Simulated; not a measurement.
# O7P2Cl2Sn4, a composed functional: a self-consistent calculation at fixed positions

Program: an electronic-structure code (development build), plane waves with its own PAW datasets. The cell is a crystal's, with a point defect. It was generated, and needn't be a real material.

## Input

Lengths are in Å, energies in eV and positions fractional. Keys for the starting density, mixing and convergence are left out.

```yaml
crystal:
  lattice:
    - [-12.814514, -0.056659, 0.221734]
    - [-0.077738, 0.163143, 4.822419]
    - [-0.020696, 4.356678, 2.560465]
  atoms:
    - { symbol: O, position: [0.851471, 0.269368, 0.638816] }
    - { symbol: O, position: [0.163416, 0.902739, 0.364626] }
    - { symbol: O, position: [0.655148, 0.287496, 0.602761] }
    - { symbol: O, position: [0.336266, 0.884328, 0.391993] }
    - { symbol: O, position: [0.741895, 0.923009, 0.060654] }
    - { symbol: P, position: [0.752228, 0.074732, 0.717914] }
    - { symbol: P, position: [0.240945, 0.73264, 0.281209] }
    - { symbol: Cl, position: [0.997182, 0.498085, 0.012791] }
    - { symbol: Cl, position: [0.507551, 0.523509, 0.986638] }
    - { symbol: O, position: [0.755921, 0.752031, 0.654625] }
    - { symbol: O, position: [0.261965, 0.41389, 0.371145] }
    - { symbol: Sn, position: [0.898954, 0.755078, 0.415491] }
    - { symbol: Sn, position: [0.109892, 0.214934, 0.610763] }
    - { symbol: Sn, position: [0.620364, 0.775738, 0.442549] }
    - { symbol: Sn, position: [0.373617, 0.206713, 0.62082] }
kpoints:
  mp_grid: { grid: [2, 5, 4], shift: [0.5, 0.5, 0.5] }
magnetization:
  spin_polarized: false
scf:
  occupations: { method: fermi_dirac }
  lower_state_search: "off"
hamiltonian:
  pseudopotentials: { kind: paw }
  xc:
    exchange: { pbe: { weight: 1.0, kappa: 0.503, mu: 0.1013 } }
    correlation: lyp
total_charge: 1
basis:
  ecutwfc: 420
```

## Result

- Free energy: -31137.6911 eV per cell, -2075.8461 eV per atom (its zero depends on the PAW datasets)
- Energy extrapolated to zero smearing: -31137.6155 eV per cell
- Valence electrons: 121
- k-points at the start of the run: 20
- Spin: not polarised

Electrons near each atom are the smooth valence density's integral over a sphere (radii in Å: O 0.95, P 1.39, Cl 1.28, Sn 1.40). The spheres may overlap, only waves up to 11 Å⁻¹ are summed, and the values aren't ionic charges.

| Atom | Electrons |
|---|---|
| O 1 | 5.89 |
| O 2 | 5.86 |
| O 3 | 5.93 |
| O 4 | 5.65 |
| O 5 | 5.92 |
| P 6 | 9.51 |
| P 7 | 9.17 |
| Cl 8 | 6.12 |
| Cl 9 | 6.07 |
| O 10 | 5.76 |
| O 11 | 6.24 |
| Sn 12 | 12.11 |
| Sn 13 | 11.95 |
| Sn 14 | 12.24 |
| Sn 15 | 12.44 |

Long-wave Fourier components of the smooth valence density, as its integral over the cell times exp(-iG·r), in electrons:

| h k l | d, Å | Re | Im |
|---|---|---|---|
| 1 0 0 | 12.809 | 1.94 | 4.96 |
| 2 0 0 | 6.404 | -14.9 | -0.10 |
| 0 1 1 | 4.321 | 19.0 | 0.51 |
| 3 0 0 | 4.270 | 6.74 | -0.54 |
| 0 0 1 | 4.267 | -41.0 | 3.18 |
| 1 1 1 | 4.126 | 17.4 | 3.51 |
| 0 1 0 | 4.073 | 5.92 | 3.83 |
| 1 -1 -1 | 4.063 | -11.7 | 3.40 |
| 1 0 -1 | 4.061 | 8.06 | 6.00 |
| 1 0 1 | 4.036 | -8.86 | 2.94 |
| 1 1 0 | 3.920 | -18.3 | -0.12 |
| 1 -1 0 | 3.845 | 17.0 | 1.21 |
| 2 1 1 | 3.624 | -14.7 | -0.70 |
| 2 0 -1 | 3.568 | 13.2 | -1.73 |

This state isn't known to be the ground state.
